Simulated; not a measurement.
# GaRu, PBE: a self-consistent calculation at fixed positions

Program: an electronic-structure code (development build), plane waves with its own PAW datasets. The cell matches entry 1523920 of the Crystallography Open Database, at 1.006 times its volume per atom.

## Input

Lengths are in Å, energies in eV and positions fractional. Keys for the starting density, mixing and convergence are left out.

```yaml
crystal:
  lattice:
    - [3.016428, 0.0, 0.0]
    - [0.0, 3.016428, 0.0]
    - [0.0, 0.0, 3.016428]
  atoms:
    - { symbol: Ga, position: [0.0, 0.0, 0.0] }
    - { symbol: Ru, position: [0.5, 0.5, 0.5] }
kpoints:
  mp_grid: { grid: [6, 6, 6], shift: [0.5, 0.5, 0.5] }
magnetization:
  spin_polarized: false
scf:
  occupations: { method: fermi_dirac }
  lower_state_search: "off"
hamiltonian:
  pseudopotentials: { kind: paw }
  xc: pbe
basis:
  ecutwfc: 420
```

## Result

- Free energy: -9662.2886 eV per cell, -4831.1443 eV per atom (its zero depends on the PAW datasets)
- Energy extrapolated to zero smearing: -9662.2631 eV per cell
- Valence electrons: 29
- k-points at the start of the run: 10
- Spin: not polarised

Electrons near each atom are the smooth valence density's integral over a sphere (radii in Å: Ga 1.40, Ru 1.40). The spheres may overlap, only waves up to 11 Å⁻¹ are summed, and the values aren't ionic charges.

| Atom | Electrons |
|---|---|
| Ga 1 | 12.48 |
| Ru 2 | 15.39 |

Long-wave Fourier components of the smooth valence density, as its integral over the cell times exp(-iG·r), in electrons:

| h k l | d, Å | Re | Im |
|---|---|---|---|
| 0 0 1 | 3.016 | -0.63 | 0.00 |
| 0 1 0 | 3.016 | -0.63 | 0.00 |
| 1 0 0 | 3.016 | -0.63 | 0.00 |
| 0 1 1 | 2.133 | 13.7 | 0.00 |
| 0 1 -1 | 2.133 | 13.7 | 0.00 |
| 1 0 1 | 2.133 | 13.7 | 0.00 |
| 1 0 -1 | 2.133 | 13.7 | 0.00 |
| 1 1 0 | 2.133 | 13.7 | 0.00 |
| 1 -1 0 | 2.133 | 13.7 | 0.00 |
| 1 1 1 | 1.742 | 1.70 | 0.00 |
| 1 1 -1 | 1.742 | 1.70 | 0.00 |
| 1 -1 1 | 1.742 | 1.70 | 0.00 |
| 1 -1 -1 | 1.742 | 1.70 | 0.00 |
| 0 0 2 | 1.508 | 8.51 | 0.00 |

This state isn't known to be the ground state.
